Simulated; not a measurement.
# Se4Ti2, PBE +U: a self-consistent calculation at fixed positions

Program: an electronic-structure code (development build), plane waves with its own PAW datasets. The cell is a crystal's, with a point defect. It was generated, and needn't be a real material.

## Input

Lengths are in Å, energies in eV and positions fractional. Keys for the starting density, mixing and convergence are left out.

```yaml
crystal:
  lattice:
    - [5.267966, 3.017308, 0.042921]
    - [-1.751854, 3.010146, 0.03623]
    - [0.005677, 0.074264, 5.963331]
  atoms:
    - { symbol: Se, position: [0.000792, 0.999879, 0.00166] }
    - { symbol: Ti, position: [0.508188, 0.488848, 0.991417] }
    - { symbol: Se, position: [0.174955, 0.504461, 0.246617] }
    - { symbol: Se, position: [0.6618, 0.991236, 0.250966] }
    - { symbol: Ti, position: [0.327393, 0.992333, 0.748119] }
    - { symbol: Se, position: [0.837415, 0.502994, 0.755986] }
kpoints:
  mp_grid: { grid: [3, 5, 3], shift: [0.0, 0.5, 0.0] }
magnetization:
  spin_polarized: true
scf:
  occupations: { method: fermi_dirac }
hamiltonian:
  pseudopotentials: { kind: paw }
  xc: pbe
  hubbard:
    projectors: all-electron-ortho-atomic
    sites:
      - { species: Ti, l: d, u_eff: 2.05 }
      - { species: Se, l: p, u_eff: 0.0 }
    v: [{ species: [Ti, Se], l: [d, p], v: 1.03, r_cut: 2.911 }]
total_charge: -1
basis:
  ecutwfc: 420
```

## Result

- Free energy: -26860.5085 eV per cell, -4476.7514 eV per atom (its zero depends on the PAW datasets)
- Energy extrapolated to zero smearing: -26860.4672 eV per cell
- Valence electrons: 89
- k-points at the start of the run: 23
- Spin: collinear
- Total spin moment of the cell: about 3.7 μB

Electrons near each atom are the smooth valence density's integral over a sphere (radii in Å: Se 1.40, Ti 1.40). The spheres may overlap, only waves up to 11 Å⁻¹ are summed, and the values aren't ionic charges. The spin moments are the program's own, from other spheres that don't overlap.

| Atom | Electrons | Spin moment, μB |
|---|---|---|
| Se 1 | 15.43 | 0.01 |
| Ti 2 | 11.37 | 0.81 |
| Se 3 | 15.18 | 0.06 |
| Se 4 | 15.23 | 0.01 |
| Ti 5 | 10.99 | 1.53 |
| Se 6 | 15.23 | -0.01 |

Long-wave Fourier components of the smooth valence density, as its integral over the cell times exp(-iG·r), in electrons:

| h k l | d, Å | Re | Im |
|---|---|---|---|
| 1 0 0 | 6.070 | 5.44 | 2.99 |
| 0 0 1 | 5.962 | 25.3 | -3.65 |
| 1 0 1 | 4.284 | 0.70 | 3.35 |
| 1 0 -1 | 4.224 | 7.66 | -2.34 |
| 0 1 0 | 3.482 | -0.18 | 1.03 |
| 2 0 0 | 3.035 | -2.29 | -3.72 |
| 0 1 1 | 3.034 | 3.25 | -4.64 |
| 1 -1 0 | 3.030 | -1.55 | 2.51 |
| 1 1 0 | 3.011 | -1.70 | 3.08 |
| 0 0 2 | 2.981 | -21.9 | 1.11 |
| 0 1 -1 | 2.980 | 2.50 | 3.59 |
| 2 0 1 | 2.720 | -15.5 | 1.61 |
| 1 1 1 | 2.715 | 48.8 | 2.03 |
| 1 -1 -1 | 2.713 | -15.9 | -2.56 |

This state isn't known to be the ground state.
